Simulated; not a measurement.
# KCrF6Rb2, PBE: a self-consistent calculation at fixed positions

Program: an electronic-structure code (development build), plane waves with its own PAW datasets. The cell is a known structure type with other elements put in, then strained and with its atoms displaced. It was generated, and needn't be a real material.

## Input

Lengths are in Å, energies in eV and positions fractional. Keys for the starting density, mixing and convergence are left out.

```yaml
crystal:
  lattice:
    - [-0.05083, 4.391586, 4.586518]
    - [4.368685, 0.068889, 4.4668]
    - [4.478138, 4.381321, -0.040565]
  atoms:
    - { symbol: K, position: [0.504776, 0.491467, 0.502415] }
    - { symbol: Cr, position: [0.000182, 0.981466, 0.01718] }
    - { symbol: F, position: [0.785133, 0.233153, 0.200516] }
    - { symbol: F, position: [0.215402, 0.768654, 0.219569] }
    - { symbol: F, position: [0.201506, 0.807135, 0.78225] }
    - { symbol: F, position: [0.776176, 0.223074, 0.791242] }
    - { symbol: F, position: [0.207186, 0.245539, 0.769074] }
    - { symbol: F, position: [0.805128, 0.77571, 0.230413] }
    - { symbol: Rb, position: [0.234883, 0.2566, 0.23786] }
    - { symbol: Rb, position: [0.734712, 0.758715, 0.746473] }
kpoints:
  mp_grid: { grid: [4, 4, 4], shift: [0.0, 0.0, 0.0] }
magnetization:
  spin_polarized: false
scf:
  occupations: { method: fermi_dirac }
  lower_state_search: "off"
hamiltonian:
  pseudopotentials: { kind: paw }
  xc: pbe
basis:
  ecutwfc: 420
```

## Result

- Free energy: -16309.5899 eV per cell, -1630.9590 eV per atom (its zero depends on the PAW datasets)
- Energy extrapolated to zero smearing: -16309.3848 eV per cell
- Valence electrons: 83
- k-points at the start of the run: 36
- Spin: not polarised

Electrons near each atom are the smooth valence density's integral over a sphere (radii in Å: K 1.40, Cr 1.40, F 0.96, Rb 1.40). The spheres may overlap, only waves up to 11 Å⁻¹ are summed, and the values aren't ionic charges.

| Atom | Electrons |
|---|---|
| K 1 | 7.93 |
| Cr 2 | 14.57 |
| F 3 | 6.71 |
| F 4 | 6.75 |
| F 5 | 6.73 |
| F 6 | 6.71 |
| F 7 | 6.68 |
| F 8 | 6.74 |
| Rb 9 | 7.44 |
| Rb 10 | 7.44 |

Long-wave Fourier components of the smooth valence density, as its integral over the cell times exp(-iG·r), in electrons:

| h k l | d, Å | Re | Im |
|---|---|---|---|
| 1 0 0 | 5.201 | 14.6 | 0.25 |
| 0 0 1 | 5.187 | 12.8 | -0.97 |
| 1 1 1 | 5.128 | 14.3 | -0.47 |
| 0 1 0 | 5.021 | 10.7 | 0.42 |
| 1 1 0 | 4.544 | 19.5 | 1.70 |
| 0 1 1 | 4.446 | 20.0 | 0.21 |
| 1 0 1 | 4.351 | 19.3 | -2.36 |
| 1 0 -1 | 3.237 | 15.2 | 2.61 |
| 2 1 1 | 3.172 | 15.4 | 2.67 |
| 1 1 2 | 3.131 | 14.6 | -0.93 |
| 1 2 1 | 3.123 | 14.2 | 5.79 |
| 0 1 -1 | 3.115 | 12.8 | -0.29 |
| 1 -1 0 | 3.089 | 13.7 | -1.65 |
| 2 1 0 | 2.761 | 2.66 | 2.13 |

This state isn't known to be the ground state.
